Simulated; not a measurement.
# Te2Ni2Lu7, r2SCAN: a self-consistent calculation at fixed positions

Program: an electronic-structure code (development build), plane waves with its own PAW datasets. The cell is a slab in vacuum. It was generated, and needn't be a real material.

## Input

Lengths are in Å, energies in eV and positions fractional. Keys for the starting density, mixing and convergence are left out.

```yaml
crystal:
  lattice:
    - [9.113983, 0.0, 0.0]
    - [0.765115, -3.75493, 0.0]
    - [0.0, 0.0, 23.3531241]
  atoms:
    - { symbol: Te, position: [0.703861, 0.047175, 0.37463441] }
    - { symbol: Ni, position: [0.214202, 0.795671, 0.363977] }
    - { symbol: Ni, position: [0.965693, 0.366641, 0.55164842] }
    - { symbol: Te, position: [0.488686, 0.662565, 0.51962133] }
    - { symbol: Lu, position: [0.024573, 0.811378, 0.636023] }
    - { symbol: Lu, position: [0.999484, 0.368367, 0.39529892] }
    - { symbol: Lu, position: [0.337601, 0.218973, 0.60902555] }
    - { symbol: Lu, position: [0.784361, 0.995766, 0.51030516] }
    - { symbol: Lu, position: [0.402708, 0.192358, 0.4152217] }
    - { symbol: Lu, position: [0.170225, 0.806268, 0.50259035] }
    - { symbol: Lu, position: [0.677541, 0.557544, 0.62393698] }
kpoints:
  mp_grid: { grid: [2, 5, 1], shift: [0.5, 0.0, 0.0] }
magnetization:
  spin_polarized: false
scf:
  occupations: { method: gaussian, width: 0.103 }
  lower_state_search: "off"
hamiltonian:
  pseudopotentials: { kind: paw }
  xc: r2scan
efield:
  axis: 3
  dipole_correction: true
basis:
  ecutwfc: 500
```

## Result

- Free energy: -128887.5080 eV per cell, -11717.0462 eV per atom (its zero depends on the PAW datasets)
- Energy extrapolated to zero smearing: -128887.4744 eV per cell
- Valence electrons: 243
- k-points at the start of the run: 5
- Spin: not polarised

Electrons near each atom are the smooth valence density's integral over a sphere (radii in Å: Te 1.40, Ni 1.38, Lu 1.40). The spheres may overlap, only waves up to 11 Å⁻¹ are summed, and the values aren't ionic charges.

| Atom | Electrons |
|---|---|
| Te 1 | 14.20 |
| Ni 2 | 17.38 |
| Ni 3 | 17.66 |
| Te 4 | 14.33 |
| Lu 5 | 22.76 |
| Lu 6 | 22.70 |
| Lu 7 | 22.74 |
| Lu 8 | 22.83 |
| Lu 9 | 22.79 |
| Lu 10 | 22.86 |
| Lu 11 | 22.73 |

Long-wave Fourier components of the smooth valence density, as the integral over the cell of the density times exp(-iG·r), in electrons:

| h k l | d, Å | Re | Im |
|---|---|---|---|
| 0 0 1 | 23.353 | -199 | 8.96 |
| 0 0 2 | 11.677 | 94.3 | -12.8 |
| 1 0 0 | 8.931 | 23.1 | -13.7 |
| 1 0 1 | 8.341 | -28.7 | 12.8 |
| 1 0 -1 | 8.341 | -6.74 | 8.66 |
| 0 0 3 | 7.784 | 11.4 | 11.0 |
| 1 0 2 | 7.094 | 22.3 | -6.10 |
| 1 0 -2 | 7.094 | -10.2 | -0.47 |
| 1 0 3 | 5.868 | -11.2 | -2.06 |
| 1 0 -3 | 5.868 | 16.8 | -8.46 |
| 0 0 4 | 5.838 | -64.5 | -8.16 |
| 1 0 4 | 4.887 | 5.51 | 5.39 |
| 1 0 -4 | 4.887 | -9.75 | 17.4 |
| 0 0 5 | 4.671 | 49.4 | 9.60 |

This state isn't known to be the ground state. Spin polarisation was switched off, and a magnetic state may lie much lower.
